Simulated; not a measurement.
# Pt4Zr4B4, a composed functional: a self-consistent calculation at fixed positions

Program: an electronic-structure code (development build), plane waves with its own PAW datasets. The cell is a known structure type with other elements put in, then strained and with its atoms displaced. It was generated, and needn't be a real material.

## Input

Lengths are in Å, energies in eV and positions fractional. Keys for the starting density, mixing and convergence are left out.

```yaml
crystal:
  lattice:
    - [5.987542, -0.003008, 0.027501]
    - [-0.001779, 3.581555, -0.029205]
    - [0.03143, -0.056434, 7.037022]
  atoms:
    - { symbol: Pt, position: [0.165964, 0.250435, 0.055224] }
    - { symbol: Pt, position: [0.359131, 0.798879, 0.57685] }
    - { symbol: Pt, position: [0.651557, 0.291833, 0.427817] }
    - { symbol: Pt, position: [0.849498, 0.736311, 0.939524] }
    - { symbol: Zr, position: [0.030148, 0.219354, 0.687882] }
    - { symbol: Zr, position: [0.485586, 0.721577, 0.190351] }
    - { symbol: Zr, position: [0.525033, 0.259119, 0.833332] }
    - { symbol: Zr, position: [0.984104, 0.793942, 0.314345] }
    - { symbol: B, position: [0.229591, 0.194285, 0.387301] }
    - { symbol: B, position: [0.235553, 0.709146, 0.874083] }
    - { symbol: B, position: [0.764147, 0.279852, 0.14602] }
    - { symbol: B, position: [0.721868, 0.726981, 0.624461] }
kpoints:
  mp_grid: { grid: [3, 5, 3], shift: [0.5, 0.0, 0.5] }
magnetization:
  spin_polarized: false
scf:
  occupations: { method: fermi_dirac, width: 0.0134 }
  lower_state_search: "off"
hamiltonian:
  pseudopotentials: { kind: paw }
  xc: { exchange: b88, correlation: pbe }
basis:
  ecutwfc: 420
```

## Result

- Free energy: -67677.3738 eV per cell, -5639.7812 eV per atom (its zero depends on the PAW datasets)
- Energy extrapolated to zero smearing: -67677.3720 eV per cell
- Valence electrons: 132
- k-points at the start of the run: 23
- Spin: not polarised

Electrons near each atom are the smooth valence density's integral over a sphere (radii in Å: Pt 1.40, Zr 1.40, B 1.15). The spheres may overlap, only waves up to 11 Å⁻¹ are summed, and the values aren't ionic charges.

| Atom | Electrons |
|---|---|
| Pt 1 | 17.57 |
| Pt 2 | 17.61 |
| Pt 3 | 17.63 |
| Pt 4 | 17.51 |
| Zr 5 | 10.47 |
| Zr 6 | 10.53 |
| Zr 7 | 10.50 |
| Zr 8 | 10.56 |
| B 9 | 3.08 |
| B 10 | 3.11 |
| B 11 | 3.11 |
| B 12 | 3.02 |

Long-wave Fourier components of the smooth valence density, as its integral over the cell times exp(-iG·r), in electrons:

| h k l | d, Å | Re | Im |
|---|---|---|---|
| 0 0 1 | 7.036 | 1.93 | 0.22 |
| 1 0 0 | 5.987 | -1.66 | -0.43 |
| 1 0 1 | 4.580 | 18.7 | -0.74 |
| 1 0 -1 | 4.540 | 13.7 | -1.08 |
| 0 1 0 | 3.581 | 0.65 | -0.43 |
| 0 0 2 | 3.518 | 14.2 | 1.73 |
| 0 1 -1 | 3.213 | -4.43 | -2.97 |
| 0 1 1 | 3.171 | -3.29 | 1.61 |
| 1 -1 0 | 3.075 | 5.18 | -6.34 |
| 1 1 0 | 3.072 | 1.50 | -6.44 |
| 1 0 2 | 3.045 | -23.0 | 0.79 |
| 1 0 -2 | 3.021 | 23.0 | -1.62 |
| 2 0 0 | 2.994 | 2.99 | -1.44 |
| 1 -1 1 | 2.837 | 23.6 | -0.39 |

This state isn't known to be the ground state.
